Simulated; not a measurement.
# Si4La2, HSE06: a self-consistent calculation at fixed positions

Program: an electronic-structure code (development build), plane waves with its own PAW datasets. The cell is strained, with displaced atoms. It was generated, and needn't be a real material.

## Input

Lengths are in Å, energies in eV and positions fractional. Keys for the starting density, mixing and convergence are left out.

```yaml
crystal:
  lattice:
    - [0.051424, 4.229327, 0.051133]
    - [4.163241, 0.051424, -0.10168]
    - [2.270624, 2.058259, -6.946692]
  atoms:
    - { symbol: Si, position: [0.450093, 0.415935, 0.154583] }
    - { symbol: Si, position: [0.169934, 0.685954, 0.660316] }
    - { symbol: Si, position: [0.374823, 0.82468, 0.333175] }
    - { symbol: Si, position: [0.578963, 0.604568, 0.850003] }
    - { symbol: La, position: [0.009937, 0.013996, 0.980097] }
    - { symbol: La, position: [0.771933, 0.236371, 0.51591] }
kpoints:
  mp_grid: { grid: [3, 3, 2], shift: [0, 0, 0] }
magnetization:
  spin_polarized: false
scf:
  occupations: { method: gaussian, width: 0.0291 }
hamiltonian:
  pseudopotentials: { kind: paw }
  xc: hse06
basis:
  ecutwfc: 420
```

## Result

The hybrid ran on the mesh above. Its free energy and density were then corrected to a 5×5×3 mesh, by adding the change that a PBE run showed between the two meshes.

- Free energy: -15057.6226 eV per cell, -2509.6038 eV per atom (its zero depends on the PAW datasets)
- Valence electrons: 38
- k-points at the start of the run: 10
- Spin: not polarised

Electrons near each atom are the smooth valence density's integral over a sphere (radii in Å: Si 1.40, La 1.40). The spheres may overlap, only waves up to 11 Å⁻¹ are summed, and the values aren't ionic charges.

| Atom | Electrons |
|---|---|
| Si 1 | 3.70 |
| Si 2 | 3.63 |
| Si 3 | 3.56 |
| Si 4 | 3.77 |
| La 5 | 8.30 |
| La 6 | 8.28 |

Long-wave Fourier components of the smooth valence density, as its integral over the cell times exp(-iG·r), in electrons:

| h k l | d, Å | Re | Im |
|---|---|---|---|
| 0 0 1 | 6.914 | 0.37 | 1.90 |
| 1 0 0 | 4.071 | 2.75 | 2.78 |
| 0 1 1 | 4.037 | 2.32 | 3.22 |
| 1 0 1 | 4.015 | 1.64 | -1.42 |
| 0 1 0 | 3.930 | 3.27 | -2.64 |
| 0 0 2 | 3.457 | 7.23 | 0.21 |
| 0 1 2 | 3.165 | 3.08 | -3.64 |
| 1 0 -1 | 3.155 | 3.41 | -5.26 |
| 1 0 2 | 3.078 | 5.14 | 4.25 |
| 0 1 -1 | 3.016 | 3.01 | 2.77 |
| 1 1 1 | 3.003 | 0.06 | 0.45 |
| 1 -1 0 | 2.928 | 0.15 | 1.09 |
| 1 1 2 | 2.772 | 8.69 | -0.85 |
| 1 -1 -1 | 2.747 | 8.33 | -0.82 |

This state isn't known to be the ground state.
